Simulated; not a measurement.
# RbZn4As3, a composed functional: a self-consistent calculation at fixed positions

Program: an electronic-structure code (development build), plane waves with its own PAW datasets. The cell is a known structure type with other elements put in, at an estimated volume. It was generated, and needn't be a real material.

## Input

Lengths are in Å, energies in eV and positions fractional. Keys for the starting density, mixing and convergence are left out.

```yaml
crystal:
  lattice:
    - [4.106769, 0.0, 0.0]
    - [0.0, 4.106769, 0.0]
    - [0.0, 0.0, 10.186745]
  atoms:
    - { symbol: Rb, position: [0.0, 0.0, 0.5] }
    - { symbol: Zn, position: [0.0, 0.5, 0.15773] }
    - { symbol: Zn, position: [0.5, 0.0, 0.15773] }
    - { symbol: Zn, position: [0.0, 0.5, 0.84227] }
    - { symbol: Zn, position: [0.5, 0.0, 0.84227] }
    - { symbol: As, position: [0.5, 0.5, 0.28642] }
    - { symbol: As, position: [0.5, 0.5, 0.71358] }
    - { symbol: As, position: [0.0, 0.0, 0.0] }
kpoints:
  mp_grid: { grid: [5, 5, 2], shift: [0.5, 0.5, 0.5] }
magnetization:
  spin_polarized: false
scf:
  occupations: { method: fermi_dirac }
  lower_state_search: "off"
hamiltonian:
  pseudopotentials: { kind: paw }
  xc:
    exchange: { pbe: { weight: 1.0, kappa: 1.155, mu: 0.1355 } }
    correlation: pbesol
basis:
  ecutwfc: 420
```

## Result

- Free energy: -30842.7393 eV per cell, -3855.3424 eV per atom (its zero depends on the PAW datasets)
- Energy extrapolated to zero smearing: -30842.7381 eV per cell
- Valence electrons: 102
- k-points at the start of the run: 6
- Spin: not polarised

Electrons near each atom are the smooth valence density's integral over a sphere (radii in Å: Rb 1.40, Zn 1.40, As 1.40). The spheres may overlap, only waves up to 11 Å⁻¹ are summed, and the values aren't ionic charges.

| Atom | Electrons |
|---|---|
| Rb 1 | 7.42 |
| Zn 2 | 11.39 |
| Zn 3 | 11.39 |
| Zn 4 | 11.39 |
| Zn 5 | 11.39 |
| As 6 | 14.24 |
| As 7 | 14.24 |
| As 8 | 14.36 |

Long-wave Fourier components of the smooth valence density, as its integral over the cell times exp(-iG·r), in electrons:

| h k l | d, Å | Re | Im |
|---|---|---|---|
| 0 0 1 | 10.187 | 24.9 | 0.00 |
| 0 0 2 | 5.093 | -20.3 | 0.00 |
| 0 1 0 | 4.107 | -6.42 | 0.00 |
| 1 0 0 | 4.107 | -6.42 | 0.00 |
| 0 1 1 | 3.809 | 11.5 | 0.00 |
| 0 1 -1 | 3.809 | 11.5 | 0.00 |
| 1 0 1 | 3.809 | 11.5 | 0.00 |
| 1 0 -1 | 3.809 | 11.5 | 0.00 |
| 0 0 3 | 3.396 | -15.4 | 0.00 |
| 0 1 2 | 3.197 | 33.9 | 0.00 |
| 0 1 -2 | 3.197 | 33.9 | 0.00 |
| 1 0 2 | 3.197 | 33.9 | 0.00 |
| 1 0 -2 | 3.197 | 33.9 | 0.00 |
| 1 1 0 | 2.904 | 0.60 | 0.00 |

This state isn't known to be the ground state.
